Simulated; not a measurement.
# HgSnCu2S4, r2SCAN: a self-consistent calculation at fixed positions

Program: an electronic-structure code (development build), plane waves with its own PAW datasets. The cell matches entry 2312276 of the Crystallography Open Database, at 1.018 times its volume per atom.

## Input

Lengths are in Å, energies in eV and positions fractional. Keys for the starting density, mixing and convergence are left out.

```yaml
crystal:
  lattice:
    - [-2.80625525, 2.80625525, 5.46183233]
    - [2.80625525, -2.80625525, 5.46183233]
    - [2.80625525, 2.80625525, -5.46183233]
  atoms:
    - { symbol: Hg, position: [0.0, 0.0, 0.0] }
    - { symbol: Sn, position: [0.5, 0.5, 0.0] }
    - { symbol: Cu, position: [0.25, 0.75, 0.5] }
    - { symbol: Cu, position: [0.75, 0.25, 0.5] }
    - { symbol: S, position: [0.60342, 0.60342, 0.4804] }
    - { symbol: S, position: [0.39658, 0.87698, 0.0] }
    - { symbol: S, position: [0.12302, 0.12302, 0.5196] }
    - { symbol: S, position: [0.87698, 0.39658, 0.0] }
kpoints:
  mp_grid: { grid: [4, 4, 5], shift: [0.5, 0.5, 0.5] }
magnetization:
  spin_polarized: true
scf:
  occupations: { method: fermi_dirac, width: 0.0642 }
hamiltonian:
  pseudopotentials: { kind: paw }
  xc: r2scan
basis:
  ecutwfc: 500
```

## Result

- Free energy: -36755.2428 eV per cell, -4594.4053 eV per atom (its zero depends on the PAW datasets)
- Energy extrapolated to zero smearing: -36755.2426 eV per cell
- Valence electrons: 96
- k-points at the start of the run: 26
- Spin: collinear, with every site's spin moment under 0.01 μB

Electrons near each atom are the smooth valence density's integral over a sphere (radii in Å: Hg 1.40, Sn 1.40, Cu 1.40, S 1.32). The spheres may overlap, only waves up to 11 Å⁻¹ are summed, and the values aren't ionic charges.

| Atom | Electrons |
|---|---|
| Hg 1 | 18.58 |
| Sn 2 | 12.31 |
| Cu 3 | 18.64 |
| Cu 4 | 18.64 |
| S 5 | 5.43 |
| S 6 | 5.43 |
| S 7 | 5.43 |
| S 8 | 5.43 |

Long-wave Fourier components of the smooth valence density, as its integral over the cell times exp(-iG·r), in electrons:

| h k l | d, Å | Re | Im |
|---|---|---|---|
| 1 1 -1 | 5.462 | -9.03 | 0.00 |
| 1 0 -1 | 4.992 | 4.85 | 0.00 |
| 0 1 0 | 4.992 | 4.85 | 0.00 |
| 0 1 -1 | 4.992 | 4.85 | 0.00 |
| 1 0 0 | 4.992 | 4.85 | 0.00 |
| 0 0 1 | 3.969 | -7.50 | 0.00 |
| 1 -1 0 | 3.969 | -7.50 | 0.00 |
| 2 0 -1 | 3.211 | 51.7 | 11.5 |
| 0 2 -1 | 3.211 | 51.7 | 11.5 |
| 1 1 -2 | 3.211 | 51.7 | -11.5 |
| 1 1 0 | 3.211 | 51.7 | -11.5 |
| 2 1 -2 | 3.055 | 5.11 | 0.00 |
| 1 2 -2 | 3.055 | 5.11 | 0.00 |
| 1 2 -1 | 3.055 | 5.11 | 0.00 |

This state isn't known to be the ground state.
